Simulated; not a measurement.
# VSe6AgN2, r2SCAN: a self-consistent calculation at fixed positions

Program: an electronic-structure code (development build), plane waves with its own PAW datasets. The cell is a known structure type with other elements put in, at an estimated volume. It was generated, and needn't be a real material.

## Input

Lengths are in Å, energies in eV and positions fractional. Keys for the starting density, mixing and convergence are left out.

```yaml
crystal:
  lattice:
    - [6.147919, 0.0, 0.0]
    - [3.073959, -5.343149, 0.0]
    - [1.959142, 0.0, -6.480823]
  atoms:
    - { symbol: V, position: [0.327, 0.346, 0.0] }
    - { symbol: Se, position: [0.3872, 0.6594, 0.7402] }
    - { symbol: Se, position: [0.9534, 0.6594, 0.2598] }
    - { symbol: Ag, position: [0.668, 0.664, 0.0] }
    - { symbol: Se, position: [0.7231, 0.0476, 0.7484] }
    - { symbol: Se, position: [0.2293, 0.0476, 0.2516] }
    - { symbol: "N", position: [0.0511, 0.0, 0.8354] }
    - { symbol: "N", position: [0.9489, 0.0, 0.1646] }
    - { symbol: Se, position: [0.5641, 0.3214, 0.2547] }
    - { symbol: Se, position: [0.1145, 0.3214, 0.7453] }
kpoints:
  mp_grid: { grid: [4, 4, 3], shift: [0.0, 0.0, 0.0] }
magnetization:
  spin_polarized: false
scf:
  occupations: { method: fermi_dirac }
  lower_state_search: "off"
hamiltonian:
  pseudopotentials: { kind: paw }
  xc: r2scan
basis:
  ecutwfc: 500
```

## Result

- Free energy: -44155.2808 eV per cell, -4415.5281 eV per atom (its zero depends on the PAW datasets)
- Energy extrapolated to zero smearing: -44155.1531 eV per cell
- Valence electrons: 138
- k-points at the start of the run: 17
- Spin: not polarised

Electrons near each atom are the smooth valence density's integral over a sphere (radii in Å: V 1.40, Se 1.40, Ag 1.40, N 1.02). The spheres may overlap, only waves up to 11 Å⁻¹ are summed, and the values aren't ionic charges.

| Atom | Electrons |
|---|---|
| V 1 | 12.23 |
| Se 2 | 14.92 |
| Se 3 | 14.92 |
| Ag 4 | 17.99 |
| Se 5 | 14.90 |
| Se 6 | 14.90 |
| N 7 | 4.50 |
| N 8 | 4.50 |
| Se 9 | 14.88 |
| Se 10 | 14.88 |

Long-wave Fourier components of the smooth valence density, as its integral over the cell times exp(-iG·r), in electrons:

| h k l | d, Å | Re | Im |
|---|---|---|---|
| 0 0 1 | 6.481 | 30.4 | 0.00 |
| 0 1 0 | 5.343 | -6.52 | -4.73 |
| 1 0 0 | 5.155 | -5.09 | -4.14 |
| 1 1 0 | 5.155 | -5.09 | 4.14 |
| 1 0 1 | 4.649 | -6.36 | 0.35 |
| 1 1 1 | 4.649 | -6.36 | -0.35 |
| 0 1 1 | 4.123 | -8.44 | 4.15 |
| 0 1 -1 | 4.123 | -8.44 | 4.15 |
| 1 0 -1 | 3.613 | -9.90 | 8.52 |
| 1 1 -1 | 3.613 | -9.90 | -8.52 |
| 0 0 2 | 3.240 | -48.7 | 0.00 |
| 1 0 2 | 3.123 | -12.8 | 12.1 |
| 1 1 2 | 3.123 | -12.8 | -12.1 |
| 1 2 0 | 3.047 | 25.9 | -0.43 |

This state isn't known to be the ground state.
